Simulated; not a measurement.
# Ba2ReO3, PBE: a self-consistent calculation at fixed positions

Program: an electronic-structure code (development build), plane waves with its own PAW datasets. The cell is a known structure type with other elements put in, then strained and with its atoms displaced. It was generated, and needn't be a real material.

## Input

Lengths are in Å, energies in eV and positions fractional. Keys for the starting density, mixing and convergence are left out.

```yaml
crystal:
  lattice:
    - [-0.036747, 0.023346, 3.831617]
    - [0.108685, -4.100989, -0.02483]
    - [6.696491, 1.86121, -1.967261]
  atoms:
    - { symbol: Ba, position: [0.33606, 0.343845, 0.716398] }
    - { symbol: Ba, position: [0.660706, 0.655149, 0.285791] }
    - { symbol: Re, position: [0.994839, 0.001161, 0.991671] }
    - { symbol: O, position: [0.987375, 0.508455, 0.008907] }
    - { symbol: O, position: [0.165359, 0.127671, 0.297975] }
    - { symbol: O, position: [0.832538, 0.834456, 0.692052] }
kpoints:
  mp_grid: { grid: [5, 5, 3], shift: [0.5, 0.5, 0.5] }
magnetization:
  spin_polarized: false
scf:
  occupations: { method: fermi_dirac }
  lower_state_search: "off"
hamiltonian:
  pseudopotentials: { kind: paw }
  xc: pbe
basis:
  ecutwfc: 420
```

## Result

- Free energy: -24473.0153 eV per cell, -4078.8359 eV per atom (its zero depends on the PAW datasets)
- Energy extrapolated to zero smearing: -24472.9302 eV per cell
- Valence electrons: 53
- k-points at the start of the run: 38
- Spin: not polarised

Electrons near each atom are the smooth valence density's integral over a sphere (radii in Å: Ba 1.40, Re 1.40, O 0.95). The spheres may overlap, only waves up to 11 Å⁻¹ are summed, and the values aren't ionic charges.

| Atom | Electrons |
|---|---|
| Ba 1 | 7.46 |
| Ba 2 | 7.46 |
| Re 3 | 13.77 |
| O 4 | 5.72 |
| O 5 | 5.63 |
| O 6 | 5.65 |

Long-wave Fourier components of the smooth valence density, as its integral over the cell times exp(-iG·r), in electrons:

| h k l | d, Å | Re | Im |
|---|---|---|---|
| 0 0 1 | 6.724 | 11.7 | 0.25 |
| 0 1 0 | 3.978 | 5.78 | 0.92 |
| 0 1 -1 | 3.862 | 3.89 | -0.21 |
| 1 0 -1 | 3.703 | 14.3 | 0.20 |
| 1 0 0 | 3.666 | 14.6 | 0.67 |
| 0 0 2 | 3.362 | -1.31 | 0.10 |
| 0 1 1 | 3.107 | 2.18 | -0.46 |
| 0 1 -2 | 2.948 | 0.70 | -1.57 |
| 1 0 -2 | 2.939 | 9.38 | 0.86 |
| 1 0 1 | 2.886 | 9.45 | 0.45 |
| 1 -1 0 | 2.814 | 17.9 | -1.20 |
| 1 1 -1 | 2.782 | 17.5 | 0.38 |
| 1 -1 -1 | 2.643 | 0.27 | -0.62 |
| 1 1 0 | 2.591 | -2.48 | -0.37 |

This state isn't known to be the ground state.
